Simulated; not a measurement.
# S4GeHgCu2, PBEsol: a self-consistent calculation at fixed positions

Program: an electronic-structure code (development build), plane waves with its own PAW datasets. The cell is strained, with displaced atoms. It was generated, and needn't be a real material.

## Input

Lengths are in Å, energies in eV and positions fractional. Keys for the starting density, mixing and convergence are left out.

```yaml
crystal:
  lattice:
    - [0.02695, 5.350485, -0.003292]
    - [5.628537, 0.02695, 0.070285]
    - [2.760227, 2.691879, -5.230053]
  atoms:
    - { symbol: S, position: [0.399017, 0.407131, 0.73349] }
    - { symbol: S, position: [0.595565, 0.136772, 0.262125] }
    - { symbol: S, position: [0.847945, 0.862188, 0.743277] }
    - { symbol: S, position: [0.149483, 0.604289, 0.254677] }
    - { symbol: Ge, position: [0.497999, 0.503793, 0.99324] }
    - { symbol: Hg, position: [0.994421, 0.999623, 0.000306] }
    - { symbol: Cu, position: [0.753316, 0.241905, 0.507793] }
    - { symbol: Cu, position: [0.251332, 0.749766, 0.498791] }
kpoints:
  mp_grid: { grid: [4, 4, 4], shift: [0.0, 0.5, 0.5] }
magnetization:
  spin_polarized: false
scf:
  occupations: { method: fermi_dirac }
  lower_state_search: "off"
hamiltonian:
  pseudopotentials: { kind: paw }
  xc: pbesol
basis:
  ecutwfc: 420
```

## Result

- Free energy: -34641.0536 eV per cell, -4330.1317 eV per atom (its zero depends on the PAW datasets)
- Energy extrapolated to zero smearing: -34641.0513 eV per cell
- Valence electrons: 96
- k-points at the start of the run: 32
- Spin: not polarised

Electrons near each atom are the smooth valence density's integral over a sphere (radii in Å: S 1.32, Ge 1.40, Hg 1.40, Cu 1.40). The spheres may overlap, only waves up to 11 Å⁻¹ are summed, and the values aren't ionic charges.

| Atom | Electrons |
|---|---|
| S 1 | 5.44 |
| S 2 | 5.41 |
| S 3 | 5.47 |
| S 4 | 5.45 |
| Ge 5 | 13.36 |
| Hg 6 | 18.68 |
| Cu 7 | 18.71 |
| Cu 8 | 18.75 |

Long-wave Fourier components of the smooth valence density, as its integral over the cell times exp(-iG·r), in electrons:

| h k l | d, Å | Re | Im |
|---|---|---|---|
| 0 0 1 | 5.262 | -6.74 | 1.17 |
| 0 1 0 | 5.015 | 4.14 | 0.62 |
| 0 1 1 | 4.911 | 3.38 | -0.11 |
| 1 0 1 | 4.772 | 1.89 | 0.00 |
| 1 0 0 | 4.767 | 2.82 | 0.34 |
| 1 1 1 | 3.897 | -6.24 | 0.94 |
| 1 -1 0 | 3.858 | -6.24 | 2.78 |
| 1 1 0 | 3.156 | 52.6 | 11.7 |
| 1 -1 1 | 3.139 | 51.9 | 10.3 |
| 1 1 2 | 3.107 | 52.3 | -10.5 |
| 1 -1 -1 | 3.085 | 52.1 | -10.8 |
| 0 1 -1 | 3.011 | 2.48 | 0.89 |
| 0 1 2 | 2.944 | 2.86 | -0.36 |
| 1 0 2 | 2.936 | 5.57 | -0.54 |

This state isn't known to be the ground state.
